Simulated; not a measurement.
# SePr, PBE with spin-orbit coupling: a self-consistent calculation at fixed positions

Program: an electronic-structure code (development build), plane waves with its own PAW datasets. The cell is a known structure type with other elements put in, at an estimated volume. It was generated, and needn't be a real material.

## Input

Lengths are in Å, energies in eV and positions fractional. Keys for the starting density, mixing and convergence are left out.

```yaml
crystal:
  lattice:
    - [0.0, 2.88171, 2.88171]
    - [2.88171, 0.0, 2.88171]
    - [2.88171, 2.88171, 0.0]
  atoms:
    - { symbol: Se, position: [0.5, 0.5, 0.5] }
    - { symbol: Pr, position: [0.0, 0.0, 0.0], spin: 2, spin_axis: [0.17344, -0.27197, 0.94655] }
kpoints:
  mp_grid: { grid: [5, 5, 5], shift: [0.0, 0.0, 0.0] }
magnetization:
  noncollinear: true
  spin_orbit: true
scf:
  occupations: { method: fermi_dirac, width: 0.0733 }
hamiltonian:
  pseudopotentials: { kind: paw_fr }
  xc: pbe
basis:
  ecutwfc: 420
```

## Result

- Free energy: -12414.0979 eV per cell, -6207.0490 eV per atom (its zero depends on the PAW datasets)
- Energy extrapolated to zero smearing: -12414.0531 eV per cell
- Valence electrons: 29
- k-points at the start of the run: 63
- Spin: spinor wavefunctions
- Total spin moment of the cell: about (-0.1, -0.1, 2.1) μB

Electrons near each atom are the smooth valence density's integral over a sphere (radii in Å: Se 1.40, Pr 1.40). The spheres may overlap, only waves up to 11 Å⁻¹ are summed, and the values aren't ionic charges. The spin moments are the program's own, under a smooth weight round each atom that overlaps its neighbours', so an atom can show some of a neighbour's spin and they needn't add up to the total.

| Atom | Electrons | Spin moment (x, y, z), μB |
|---|---|---|
| Se 1 | 15.29 | 0.00, 0.00, -0.01 |
| Pr 2 | 10.53 | -0.04, -0.11, 1.83 |

Long-wave Fourier components of the smooth valence density, as its integral over the cell times exp(-iG·r), in electrons:

| h k l | d, Å | Re | Im |
|---|---|---|---|
| 0 0 1 | 3.328 | -5.17 | 0.00 |
| 0 1 0 | 3.328 | -5.17 | 0.00 |
| 1 0 0 | 3.328 | -5.17 | 0.00 |
| 1 1 1 | 3.328 | -5.17 | 0.00 |
| 0 1 1 | 2.882 | 16.0 | 0.00 |
| 1 0 1 | 2.882 | 16.0 | 0.00 |
| 1 1 0 | 2.882 | 15.9 | 0.00 |
| 0 1 -1 | 2.038 | 10.5 | 0.00 |
| 1 0 -1 | 2.038 | 10.5 | 0.00 |
| 1 1 2 | 2.038 | 10.5 | 0.00 |
| 1 2 1 | 2.038 | 10.5 | 0.00 |
| 1 -1 0 | 2.038 | 10.5 | 0.00 |
| 2 1 1 | 2.038 | 10.5 | 0.00 |
| 0 1 2 | 1.738 | -5.17 | 0.00 |

This state isn't known to be the ground state. An open f shell has many self-consistent states, and a run often ends in a higher one.
